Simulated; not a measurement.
# CuC2H6, a composed functional: a self-consistent calculation at fixed positions

Program: an electronic-structure code (development build), plane waves with its own PAW datasets. The system is an isolated atom, molecule or cluster in a periodic box.

## Input

Lengths are in Å, energies in eV and positions fractional. Keys for the starting density, mixing and convergence are left out.

```yaml
crystal:
  lattice:
    - [13.012998, 0.0, 0.0]
    - [0.0, 13.012998, 0.0]
    - [0.0, 0.0, 13.012998]
  atoms:
    - { symbol: Cu, position: [0.5, 0.5, 0.5], spin: 1 }
    - { symbol: C, position: [0.629918269, 0.5, 0.590128268] }
    - { symbol: H, position: [0.607559874, 0.5, 0.670851514] }
    - { symbol: H, position: [0.675164819, 0.431523274, 0.573400208] }
    - { symbol: H, position: [0.675164819, 0.568476726, 0.573400208] }
    - { symbol: C, position: [0.370081731, 0.5, 0.590128268] }
    - { symbol: H, position: [0.392440126, 0.5, 0.670851514] }
    - { symbol: H, position: [0.324835181, 0.568476726, 0.573400208] }
    - { symbol: H, position: [0.324835181, 0.431523274, 0.573400208] }
kpoints:
  mp_grid: { grid: [1, 1, 1], shift: [0.0, 0.0, 0.0] }
magnetization:
  spin_polarized: true
scf:
  occupations: { method: cold, width: 0.0113 }
hamiltonian:
  pseudopotentials: { kind: paw }
  xc: { exchange: r2scan, correlation: pbe }
total_charge: 1
basis:
  ecutwfc: 500
```

## Result

- Free energy: -7221.7325 eV per cell, -802.4147 eV per atom (its zero depends on the PAW datasets)
- Energy extrapolated to zero smearing: -7221.7325 eV per cell
- Valence electrons: 32
- k-points at the start of the run: 1
- Spin: collinear, with every site's spin moment under 0.01 μB

Electrons near each atom are the smooth valence density's integral over a sphere (radii in Å: Cu 1.40, C 1.06, H 0.66). The spheres may overlap, only waves up to 11 Å⁻¹ are summed, and the values aren't ionic charges.

| Atom | Electrons |
|---|---|
| Cu 1 | 18.16 |
| C 2 | 4.27 |
| H 3 | 0.86 |
| H 4 | 0.86 |
| H 5 | 0.86 |
| C 6 | 4.27 |
| H 7 | 0.86 |
| H 8 | 0.86 |
| H 9 | 0.86 |

Long-wave Fourier components of the smooth valence density, as its integral over the cell times exp(-iG·r), in electrons:

| h k l | d, Å | Re | Im |
|---|---|---|---|
| 0 0 1 | 13.013 | -28.9 | 7.47 |
| 0 1 0 | 13.013 | -31.1 | 0.00 |
| 1 0 0 | 13.013 | -26.6 | 0.00 |
| 0 1 1 | 9.202 | 28.1 | -7.15 |
| 0 1 -1 | 9.202 | 28.1 | 7.15 |
| 1 0 1 | 9.202 | 24.5 | -4.85 |
| 1 0 -1 | 9.202 | 24.5 | 4.85 |
| 1 1 0 | 9.202 | 26.0 | 0.00 |
| 1 -1 0 | 9.202 | 26.0 | 0.00 |
| 1 1 1 | 7.513 | -24.0 | 4.66 |
| 1 1 -1 | 7.513 | -24.0 | -4.66 |
| 1 -1 1 | 7.513 | -24.0 | 4.66 |
| 1 -1 -1 | 7.513 | -24.0 | -4.66 |
| 0 0 2 | 6.506 | 21.7 | -10.9 |

This state isn't known to be the ground state.
